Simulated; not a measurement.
# O6B2Gd2, r2SCAN: a self-consistent calculation at fixed positions

Program: an electronic-structure code (development build), plane waves with its own PAW datasets. The cell matches entry 4001742 of the Crystallography Open Database, at 1.020 times its volume per atom.

## Input

Lengths are in Å, energies in eV and positions fractional. Keys for the starting density, mixing and convergence are left out.

```yaml
crystal:
  lattice:
    - [2.071442, 3.587842, 0.0]
    - [-2.071442, 3.587842, 0.0]
    - [0.0, 0.0, 8.649381]
  atoms:
    - { symbol: O, position: [0.148, 0.148, 0.25] }
    - { symbol: O, position: [0.852, 0.296, 0.75] }
    - { symbol: O, position: [0.704, 0.148, 0.25] }
    - { symbol: O, position: [0.852, 0.852, 0.75] }
    - { symbol: O, position: [0.148, 0.704, 0.25] }
    - { symbol: O, position: [0.296, 0.852, 0.75] }
    - { symbol: B, position: [0.3333, 0.3334, 0.25] }
    - { symbol: B, position: [0.6666, 0.6667, 0.75] }
    - { symbol: Gd, position: [0.0, 0.0, 0.0] }
    - { symbol: Gd, position: [0.0, 0.0, 0.5] }
kpoints:
  mp_grid: { grid: [5, 5, 2], shift: [0.0, 0.0, 0.5] }
magnetization:
  spin_polarized: false
scf:
  occupations: { method: fermi_dirac }
  lower_state_search: standard
hamiltonian:
  pseudopotentials: { kind: paw }
  xc: r2scan
basis:
  ecutwfc: 500
```

## Result

- Free energy: -22396.9002 eV per cell, -2239.6900 eV per atom (its zero depends on the PAW datasets)
- Energy extrapolated to zero smearing: -22396.6912 eV per cell
- Valence electrons: 78
- k-points at the start of the run: 9
- Spin: not polarised

Electrons near each atom are the smooth valence density's integral over a sphere (radii in Å: O 0.95, B 1.15, Gd 1.40). The spheres may overlap, only waves up to 11 Å⁻¹ are summed, and the values aren't ionic charges.

| Atom | Electrons |
|---|---|
| O 1 | 5.94 |
| O 2 | 5.94 |
| O 3 | 5.94 |
| O 4 | 5.94 |
| O 5 | 5.94 |
| O 6 | 5.94 |
| B 7 | 6.06 |
| B 8 | 6.06 |
| Gd 9 | 15.86 |
| Gd 10 | 15.86 |

Long-wave Fourier components of the smooth valence density, as its integral over the cell times exp(-iG·r), in electrons:

| h k l | d, Å | Re | Im |
|---|---|---|---|
| 0 0 2 | 4.325 | -9.22 | 0.00 |
| 0 1 0 | 3.588 | 31.6 | 0.00 |
| 1 0 0 | 3.588 | 31.6 | 0.00 |
| 1 1 0 | 3.588 | 31.6 | 0.00 |
| 0 1 1 | 3.314 | -8.60 | 0.00 |
| 0 1 -1 | 3.314 | 8.60 | 0.00 |
| 1 0 1 | 3.314 | -8.60 | 0.00 |
| 1 0 -1 | 3.314 | 8.60 | 0.00 |
| 1 1 1 | 3.314 | 8.60 | 0.00 |
| 1 1 -1 | 3.314 | -8.60 | 0.00 |
| 0 1 2 | 2.761 | 13.3 | 0.00 |
| 0 1 -2 | 2.761 | 13.3 | 0.00 |
| 1 0 2 | 2.761 | 13.3 | 0.00 |
| 1 0 -2 | 2.761 | 13.3 | 0.00 |

This state isn't known to be the ground state.
